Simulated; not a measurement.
# Sb2Mn2Rb2, HSE06: a self-consistent calculation at fixed positions

Program: an electronic-structure code (development build), plane waves with its own PAW datasets. The cell is a known structure type with other elements put in, at an estimated volume. It was generated, and needn't be a real material.

## Input

Lengths are in Å, energies in eV and positions fractional. Keys for the starting density, mixing and convergence are left out.

```yaml
crystal:
  lattice:
    - [4.554164, 0.0, 0.0]
    - [0.0, 4.554164, 0.0]
    - [0.0, 0.0, 8.34654]
  atoms:
    - { symbol: Sb, position: [0.0, 0.5, 0.1884] }
    - { symbol: Sb, position: [0.5, 0.0, 0.8116] }
    - { symbol: Mn, position: [0.0, 0.0, 0.0] }
    - { symbol: Mn, position: [0.5, 0.5, 0.0] }
    - { symbol: Rb, position: [0.0, 0.5, 0.6434] }
    - { symbol: Rb, position: [0.5, 0.0, 0.3566] }
kpoints:
  mp_grid: { grid: [2, 2, 1], shift: [0, 0, 0] }
magnetization:
  spin_polarized: false
scf:
  occupations: { method: methfessel_paxton, width: 0.0199 }
hamiltonian:
  pseudopotentials: { kind: paw }
  xc: hse06
basis:
  ecutwfc: 420
```

## Result

The hybrid ran on the mesh above. Its free energy and density were then corrected to a 4×4×2 mesh, by adding the change that a PBE run showed between the two meshes.

- Free energy: -27307.0028 eV per cell, -4551.1671 eV per atom (its zero depends on the PAW datasets)
- Valence electrons: 78
- k-points at the start of the run: 3
- Spin: not polarised

Electrons near each atom are the smooth valence density's integral over a sphere (radii in Å: Sb 1.40, Mn 1.40, Rb 1.40). The spheres may overlap, only waves up to 11 Å⁻¹ are summed, and the values aren't ionic charges.

| Atom | Electrons |
|---|---|
| Sb 1 | 13.20 |
| Sb 2 | 13.20 |
| Mn 3 | 14.13 |
| Mn 4 | 14.13 |
| Rb 5 | 7.50 |
| Rb 6 | 7.50 |

Long-wave Fourier components of the smooth valence density, as its integral over the cell times exp(-iG·r), in electrons:

| h k l | d, Å | Re | Im |
|---|---|---|---|
| 0 0 1 | 8.347 | 29.2 | 0.00 |
| 0 0 2 | 4.173 | 5.58 | 0.00 |
| 0 1 1 | 3.998 | 0.00 | 11.5 |
| 0 1 -1 | 3.998 | 0.00 | -11.5 |
| 1 0 1 | 3.998 | 0.00 | -11.5 |
| 1 0 -1 | 3.998 | 0.00 | 11.5 |
| 1 1 0 | 3.220 | -6.45 | 0.00 |
| 1 -1 0 | 3.220 | -6.45 | 0.00 |
| 0 1 2 | 3.077 | 0.00 | 20.9 |
| 0 1 -2 | 3.077 | 0.00 | -20.9 |
| 1 0 2 | 3.077 | 0.00 | -20.9 |
| 1 0 -2 | 3.077 | 0.00 | 20.9 |
| 1 1 1 | 3.004 | 19.4 | 0.00 |
| 1 1 -1 | 3.004 | 19.4 | 0.00 |

A later search on this cell and these settings reached a state 177 meV per atom lower, so the state above isn't the ground state.
